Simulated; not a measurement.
# ReTi, PBE: a self-consistent calculation at fixed positions

Program: an electronic-structure code (development build), plane waves with its own PAW datasets. The cell is strained, with displaced atoms. It was generated, and needn't be a real material.

## Input

Lengths are in Å, energies in eV and positions fractional. Keys for the starting density, mixing and convergence are left out.

```yaml
crystal:
  lattice:
    - [3.133992, -0.002655, 0.010136]
    - [-0.002655, 3.121953, 0.003784]
    - [0.010136, 0.003784, 3.146959]
  atoms:
    - { symbol: Re, position: [0.005937, 0.981367, 0.004704] }
    - { symbol: Ti, position: [0.47671, 0.468434, 0.5304] }
kpoints:
  mp_grid: { grid: [6, 6, 6], shift: [0.0, 0.0, 0.5] }
magnetization:
  spin_polarized: false
scf:
  occupations: { method: fermi_dirac, width: 0.0124 }
  lower_state_search: "off"
hamiltonian:
  pseudopotentials: { kind: paw }
  xc: pbe
basis:
  ecutwfc: 420
```

## Result

- Free energy: -13368.4247 eV per cell, -6684.2124 eV per atom (its zero depends on the PAW datasets)
- Energy extrapolated to zero smearing: -13368.4240 eV per cell
- Valence electrons: 27
- k-points at the start of the run: 108
- Spin: not polarised

Electrons near each atom are the smooth valence density's integral over a sphere (radii in Å: Re 1.40, Ti 1.40). The spheres may overlap, only waves up to 11 Å⁻¹ are summed, and the values aren't ionic charges.

| Atom | Electrons |
|---|---|
| Re 1 | 13.73 |
| Ti 2 | 11.31 |

Long-wave Fourier components of the smooth valence density, as its integral over the cell times exp(-iG·r), in electrons:

| h k l | d, Å | Re | Im |
|---|---|---|---|
| 0 0 1 | 3.147 | 1.21 | 1.20 |
| 1 0 0 | 3.134 | 1.11 | -1.45 |
| 0 1 0 | 3.122 | 1.12 | -0.49 |
| 1 0 1 | 2.228 | 10.9 | -0.61 |
| 0 1 1 | 2.219 | 10.9 | 0.52 |
| 1 -1 0 | 2.214 | 10.8 | -1.11 |
| 0 1 -1 | 2.214 | 10.4 | 2.84 |
| 1 0 -1 | 2.213 | 10.5 | 1.75 |
| 1 1 0 | 2.210 | 10.5 | 2.25 |
| 1 1 1 | 1.814 | -0.45 | -0.45 |
| 1 -1 1 | 1.813 | -0.44 | 0.33 |
| 1 -1 -1 | 1.808 | -0.49 | -1.02 |
| 1 1 -1 | 1.803 | 0.05 | -1.70 |
| 0 0 2 | 1.573 | 5.61 | -1.38 |

This state isn't known to be the ground state.
